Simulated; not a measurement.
# Cl8SbBe3, r2SCAN: a self-consistent calculation at fixed positions

Program: an electronic-structure code (development build), plane waves with its own PAW datasets. The cell is a known structure type with other elements put in, then strained and with its atoms displaced. It was generated, and needn't be a real material.

## Input

Lengths are in Å, energies in eV and positions fractional. Keys for the starting density, mixing and convergence are left out.

```yaml
crystal:
  lattice:
    - [6.076684, 0.000735, 0.000328]
    - [0.89344, 6.02984, 0.000399]
    - [0.833832, 0.069118, 6.619601]
  atoms:
    - { symbol: Cl, position: [0.499563, 0.245821, 0.916694] }
    - { symbol: Cl, position: [0.498883, 0.760757, 0.090243] }
    - { symbol: Cl, position: [0.845294, 0.208249, 0.475315] }
    - { symbol: Cl, position: [0.172428, 0.77081, 0.509499] }
    - { symbol: Cl, position: [0.722858, 0.693318, 0.439916] }
    - { symbol: Cl, position: [0.286905, 0.284345, 0.562239] }
    - { symbol: Sb, position: [0.996059, 0.489225, 0.504151] }
    - { symbol: Be, position: [0.988423, 0.993575, 0.996989] }
    - { symbol: Be, position: [0.649057, 0.23784, 0.169537] }
    - { symbol: Be, position: [0.342733, 0.760634, 0.831934] }
    - { symbol: Cl, position: [0.109471, 0.468092, 0.202867] }
    - { symbol: Cl, position: [0.894153, 0.530461, 0.802049] }
kpoints:
  mp_grid: { grid: [3, 3, 3], shift: [0.5, 0.5, 0.0] }
magnetization:
  spin_polarized: false
scf:
  occupations: { method: fermi_dirac }
  lower_state_search: "off"
hamiltonian:
  pseudopotentials: { kind: paw }
  xc: r2scan
basis:
  ecutwfc: 500
```

## Result

- Free energy: -15442.0775 eV per cell, -1286.8398 eV per atom (its zero depends on the PAW datasets)
- Energy extrapolated to zero smearing: -15442.0199 eV per cell
- Valence electrons: 77
- k-points at the start of the run: 14
- Spin: not polarised

Electrons near each atom are the smooth valence density's integral over a sphere (radii in Å: Cl 1.28, Sb 1.40, Be 1.31). The spheres may overlap, only waves up to 11 Å⁻¹ are summed, and the values aren't ionic charges.

| Atom | Electrons |
|---|---|
| Cl 1 | 6.27 |
| Cl 2 | 6.25 |
| Cl 3 | 6.53 |
| Cl 4 | 6.47 |
| Cl 5 | 6.64 |
| Cl 6 | 6.55 |
| Sb 7 | 15.26 |
| Be 8 | 1.17 |
| Be 9 | 1.43 |
| Be 10 | 1.34 |
| Cl 11 | 6.61 |
| Cl 12 | 6.62 |

Long-wave Fourier components of the smooth valence density, as its integral over the cell times exp(-iG·r), in electrons:

| h k l | d, Å | Re | Im |
|---|---|---|---|
| 0 0 1 | 6.620 | -19.1 | -0.44 |
| 0 1 0 | 6.029 | -23.0 | -0.94 |
| 1 0 0 | 5.966 | 13.7 | -0.11 |
| 1 0 1 | 4.728 | -21.3 | 0.22 |
| 1 1 0 | 4.584 | -17.9 | -1.08 |
| 0 1 1 | 4.481 | 15.1 | 0.39 |
| 0 1 -1 | 4.434 | 5.93 | 0.93 |
| 1 0 -1 | 4.185 | -19.6 | -0.07 |
| 1 -1 0 | 3.964 | -15.2 | 0.40 |
| 1 1 1 | 3.962 | 6.06 | 0.69 |
| 1 1 -1 | 3.601 | 9.47 | 1.87 |
| 1 -1 1 | 3.518 | 17.0 | -0.39 |
| 0 0 2 | 3.310 | 20.4 | 0.18 |
| 1 -1 -1 | 3.295 | -4.29 | -0.56 |

This state isn't known to be the ground state.
